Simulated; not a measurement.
# Sb6Ni2, r2SCAN +U with spin-orbit coupling: a self-consistent calculation at fixed positions

Program: an electronic-structure code (development build), plane waves with its own PAW datasets. The cell is a known structure type with other elements put in, at an estimated volume. It was generated, and needn't be a real material.

## Input

Lengths are in Å, energies in eV and positions fractional. Keys for the starting density, mixing and convergence are left out.

```yaml
crystal:
  lattice:
    - [6.207412, 0.0, 0.0]
    - [-3.103706, 5.375782, 0.0]
    - [-3.103706, 1.791927, 5.918207]
  atoms:
    - { symbol: Sb, position: [0.7233, 0.9217, 0.2355] }
    - { symbol: Sb, position: [0.0783, 0.5661, 0.2355] }
    - { symbol: Sb, position: [0.4339, 0.2767, 0.2355] }
    - { symbol: Sb, position: [0.2767, 0.0783, 0.7645] }
    - { symbol: Sb, position: [0.9217, 0.4339, 0.7645] }
    - { symbol: Sb, position: [0.5661, 0.7233, 0.7645] }
    - { symbol: Ni, position: [0.33339, 0.66661, 0.00017], spin: 2, spin_axis: [-0.44859, 0.259, 0.85539] }
    - { symbol: Ni, position: [0.66661, 0.33339, 0.99983], spin: 2, spin_axis: [-0.44859, 0.259, 0.85539] }
kpoints:
  mp_grid: { grid: [4, 4, 3], shift: [0.5, 0.5, 0.0] }
magnetization:
  noncollinear: true
  spin_orbit: true
scf:
  occupations: { method: fermi_dirac }
hamiltonian:
  pseudopotentials: { kind: paw_fr }
  xc: r2scan
  hubbard:
    projectors: all-electron-ortho-atomic
    sites: [{ species: Ni, l: d, u_eff: 6.63 }]
basis:
  ecutwfc: 500
```

## Result

- Free energy: -50610.1325 eV per cell, -6326.2666 eV per atom (its zero depends on the PAW datasets)
- Energy extrapolated to zero smearing: -50610.0476 eV per cell
- Valence electrons: 126
- k-points at the start of the run: 24
- Spin: spinor wavefunctions, with every site's spin moment under 0.01 μB

Electrons near each atom are the smooth valence density's integral over a sphere (radii in Å: Sb 1.40, Ni 1.38). The spheres may overlap, only waves up to 11 Å⁻¹ are summed, and the values aren't ionic charges.

| Atom | Electrons |
|---|---|
| Sb 1 | 13.06 |
| Sb 2 | 13.06 |
| Sb 3 | 13.06 |
| Sb 4 | 13.06 |
| Sb 5 | 13.06 |
| Sb 6 | 13.06 |
| Ni 7 | 18.49 |
| Ni 8 | 18.49 |

Eigenvalues of the Hubbard occupation matrices (spin and orbital together):

- Ni 7 3d: 0.84 0.84 0.84 0.84 0.95 0.95 0.96 0.96 0.96 0.96
- Ni 8 3d: 0.84 0.84 0.84 0.84 0.95 0.95 0.96 0.96 0.96 0.96

Long-wave Fourier components of the smooth valence density, as its integral over the cell times exp(-iG·r), in electrons:

| h k l | d, Å | Re | Im |
|---|---|---|---|
| 0 0 1 | 5.918 | 40.3 | 0.00 |
| 0 1 0 | 5.145 | -21.2 | 0.00 |
| 1 0 0 | 5.145 | -21.2 | 0.00 |
| 1 -1 -1 | 5.145 | -21.2 | 0.00 |
| 0 1 1 | 4.598 | -18.9 | 0.00 |
| 1 0 -1 | 4.598 | -18.9 | 0.00 |
| 1 -1 0 | 4.598 | -18.9 | 0.00 |
| 0 1 -1 | 3.423 | -12.9 | 0.00 |
| 1 0 1 | 3.423 | -12.9 | 0.00 |
| 1 -1 -2 | 3.423 | -12.9 | 0.00 |
| 1 1 0 | 3.104 | 1.29 | 0.00 |
| 1 -2 -1 | 3.104 | 1.28 | 0.00 |
| 2 -1 -1 | 3.104 | 1.29 | 0.00 |
| 0 1 2 | 2.963 | -10.6 | 0.00 |

This state isn't known to be the ground state.
